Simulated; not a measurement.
# BYSc3, a composed functional: a self-consistent calculation at fixed positions

Program: an electronic-structure code (development build), plane waves with its own PAW datasets. The cell is a known structure type with other elements put in, then strained and with its atoms displaced. It was generated, and needn't be a real material.

## Input

Lengths are in Å, energies in eV and positions fractional. Keys for the starting density, mixing and convergence are left out.

```yaml
crystal:
  lattice:
    - [4.761293, -0.011281, -0.007019]
    - [-0.011281, 4.756589, -0.087252]
    - [-0.007019, -0.087252, 4.564873]
  atoms:
    - { symbol: B, position: [0.51695, 0.482116, 0.506756] }
    - { symbol: "Y", position: [0.050503, 0.915553, 0.949066] }
    - { symbol: Sc, position: [0.041135, 0.500684, 0.450508] }
    - { symbol: Sc, position: [0.467129, 0.00171, 0.494676] }
    - { symbol: Sc, position: [0.43276, 0.485198, 0.988354] }
kpoints:
  mp_grid: { grid: [2, 2, 2], shift: [0, 0, 0] }
magnetization:
  spin_polarized: false
scf:
  occupations: { method: methfessel_paxton, width: 0.0475 }
hamiltonian:
  pseudopotentials: { kind: paw }
  xc: { exchange: pbe, correlation: pbe, exx: { coeff: 0.242 } }
basis:
  ecutwfc: 420
```

## Result

The hybrid ran on the mesh above. Its free energy and density were then corrected to a 4×4×4 mesh, by adding the change that a PBE run showed between the two meshes.

- Free energy: -10413.5200 eV per cell, -2082.7040 eV per atom (its zero depends on the PAW datasets)
- Valence electrons: 47
- k-points at the start of the run: 8
- Spin: not polarised

Electrons near each atom are the smooth valence density's integral over a sphere (radii in Å: B 1.15, Y 1.40, Sc 1.40). The spheres may overlap, only waves up to 11 Å⁻¹ are summed, and the values aren't ionic charges.

| Atom | Electrons |
|---|---|
| B 1 | 2.86 |
| Y 2 | 9.00 |
| Sc 3 | 9.69 |
| Sc 4 | 9.59 |
| Sc 5 | 9.75 |

Long-wave Fourier components of the smooth valence density, as its integral over the cell times exp(-iG·r), in electrons:

| h k l | d, Å | Re | Im |
|---|---|---|---|
| 1 0 0 | 4.761 | -2.79 | -9.71 |
| 0 1 0 | 4.754 | -4.09 | 2.82 |
| 0 0 1 | 4.562 | -3.01 | 0.25 |
| 1 -1 0 | 3.372 | -1.26 | -2.26 |
| 1 1 0 | 3.356 | 0.14 | 5.09 |
| 0 1 -1 | 3.355 | 0.29 | -0.45 |
| 1 0 -1 | 3.299 | 0.95 | -0.94 |
| 1 0 1 | 3.289 | 1.15 | -2.15 |
| 0 1 1 | 3.232 | -1.45 | 5.03 |
| 1 -1 1 | 2.744 | 19.4 | 2.01 |
| 1 1 -1 | 2.741 | 19.0 | -0.32 |
| 1 -1 -1 | 2.681 | 16.3 | -4.45 |
| 1 1 1 | 2.667 | 18.4 | 6.98 |
| 2 0 0 | 2.381 | 16.5 | 0.89 |

This state isn't known to be the ground state.
